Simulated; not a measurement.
# Zn, PBE: a self-consistent calculation at fixed positions

Program: an electronic-structure code (development build), plane waves with its own PAW datasets. The system is an isolated atom, molecule or cluster in a periodic box.

## Input

Lengths are in Å, energies in eV and positions fractional. Keys for the starting density, mixing and convergence are left out.

```yaml
crystal:
  lattice:
    - [6.059908, 0.0, 0.0]
    - [0.0, 6.859611, 0.0]
    - [0.0, 0.0, 9.623197]
  atoms:
    - { symbol: Zn, position: [0.54112, 0.467493, 0.040872] }
kpoints:
  mp_grid: { grid: [1, 1, 1], shift: [0.0, 0.0, 0.0] }
magnetization:
  spin_polarized: false
scf:
  occupations: { method: fermi_dirac }
  lower_state_search: "off"
hamiltonian:
  pseudopotentials: { kind: paw }
  xc: pbe
basis:
  ecutwfc: 420
```

## Result

- Free energy: -3318.0500 eV per cell, -3318.0500 eV per atom (its zero depends on the PAW datasets)
- Energy extrapolated to zero smearing: -3318.0500 eV per cell
- Valence electrons: 12
- k-points at the start of the run: 1
- Spin: not polarised

Electrons near each atom are the smooth valence density's integral over a sphere (radii in Å: Zn 1.40). The spheres may overlap, only waves up to 11 Å⁻¹ are summed, and the values aren't ionic charges.

| Atom | Electrons |
|---|---|
| Zn 1 | 10.79 |

Long-wave Fourier components of the smooth valence density, as its integral over the cell times exp(-iG·r), in electrons:

| h k l | d, Å | Re | Im |
|---|---|---|---|
| 0 0 1 | 9.623 | 11.1 | -2.91 |
| 0 1 0 | 6.860 | -10.8 | -2.23 |
| 1 0 0 | 6.060 | -10.4 | 2.75 |
| 0 1 1 | 5.586 | -10.6 | 0.56 |
| 0 1 -1 | 5.586 | -9.48 | -4.71 |
| 1 0 1 | 5.128 | -9.02 | 5.11 |
| 1 0 -1 | 5.128 | -10.4 | 0.02 |
| 0 0 2 | 4.812 | 8.90 | -5.02 |
| 1 1 0 | 4.542 | 9.99 | -0.54 |
| 1 -1 0 | 4.542 | 8.96 | -4.47 |
| 1 1 1 | 4.107 | 9.23 | -2.97 |
| 1 1 -1 | 4.107 | 9.49 | 1.95 |
| 1 -1 1 | 4.107 | 7.29 | -6.38 |
| 1 -1 -1 | 4.107 | 9.48 | -1.98 |

This state isn't known to be the ground state.
